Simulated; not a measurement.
# Dy4F2, PBE +U: a self-consistent calculation at fixed positions

Program: an electronic-structure code (development build), plane waves with its own PAW datasets. The cell is a known structure type with other elements put in, at an estimated volume. It was generated, and needn't be a real material.

## Input

Lengths are in Å, energies in eV and positions fractional. Keys for the starting density, mixing and convergence are left out.

```yaml
crystal:
  lattice:
    - [0.0, 4.50665829, 0.0]
    - [4.50665829, 0.0, 0.0]
    - [2.25332965, 2.25332965, -7.5727431]
  atoms:
    - { symbol: Dy, position: [0.5, 0.0, 0.0], spin: 5.0 }
    - { symbol: Dy, position: [0.0, 0.5, 0.0], spin: -5.0 }
    - { symbol: Dy, position: [0.328, 0.328, 0.344], spin: 5.0 }
    - { symbol: Dy, position: [0.672, 0.672, 0.656], spin: -5.0 }
    - { symbol: F, position: [0.135, 0.135, 0.73] }
    - { symbol: F, position: [0.865, 0.865, 0.27] }
kpoints:
  mp_grid: { grid: [4, 4, 3], shift: [0.0, 0.0, 0.0] }
magnetization:
  spin_polarized: true
scf:
  occupations: { method: gaussian, width: 0.0188 }
hamiltonian:
  pseudopotentials: { kind: paw }
  xc: pbe
  hubbard:
    projectors: all-electron-ortho-atomic
    sites: [{ species: Dy, l: f, u_eff: 3.55 }]
total_charge: -2
basis:
  ecutwfc: 420
```

## Result

- Free energy: -44013.3085 eV per cell, -7335.5514 eV per atom (its zero depends on the PAW datasets)
- Energy extrapolated to zero smearing: -44013.3084 eV per cell
- Valence electrons: 96
- k-points at the start of the run: 26
- Spin: collinear
- Total spin moment of the cell: about -0.2 μB

Electrons near each atom are the smooth valence density's integral over a sphere (radii in Å: Dy 1.40, F 0.96). The spheres may overlap, only waves up to 11 Å⁻¹ are summed, and the values aren't ionic charges. The spin moments are the program's own, from other spheres that don't overlap.

| Atom | Electrons | Spin moment, μB |
|---|---|---|
| Dy 1 | 18.18 | 4.23 |
| Dy 2 | 18.19 | -4.28 |
| Dy 3 | 18.01 | 4.14 |
| Dy 4 | 18.01 | -4.17 |
| F 5 | 6.64 | -0.02 |
| F 6 | 6.64 | 0.00 |

Long-wave Fourier components of the smooth valence density, as its integral over the cell times exp(-iG·r), in electrons:

| h k l | d, Å | Re | Im |
|---|---|---|---|
| 0 0 1 | 7.573 | 14.6 | 0.00 |
| 0 1 1 | 4.319 | -6.56 | -0.01 |
| 0 1 0 | 4.319 | -6.56 | 0.00 |
| 1 0 0 | 4.319 | -6.55 | 0.00 |
| 1 0 1 | 4.319 | -6.55 | 0.00 |
| 0 0 2 | 3.786 | 6.74 | 0.00 |
| 0 1 2 | 3.362 | 17.6 | 0.00 |
| 1 0 2 | 3.362 | 17.6 | 0.00 |
| 1 0 -1 | 3.362 | 17.6 | 0.00 |
| 0 1 -1 | 3.362 | 17.6 | 0.01 |
| 1 1 1 | 3.187 | 11.4 | 0.00 |
| 1 -1 0 | 3.187 | 11.4 | 0.00 |
| 1 1 0 | 2.937 | -40.2 | 0.00 |
| 1 1 2 | 2.937 | -40.2 | 0.00 |

A later search on this cell and these settings reached a lower state, so the state above isn't the ground state. An open f shell has many self-consistent states, and a run often ends in a higher one.
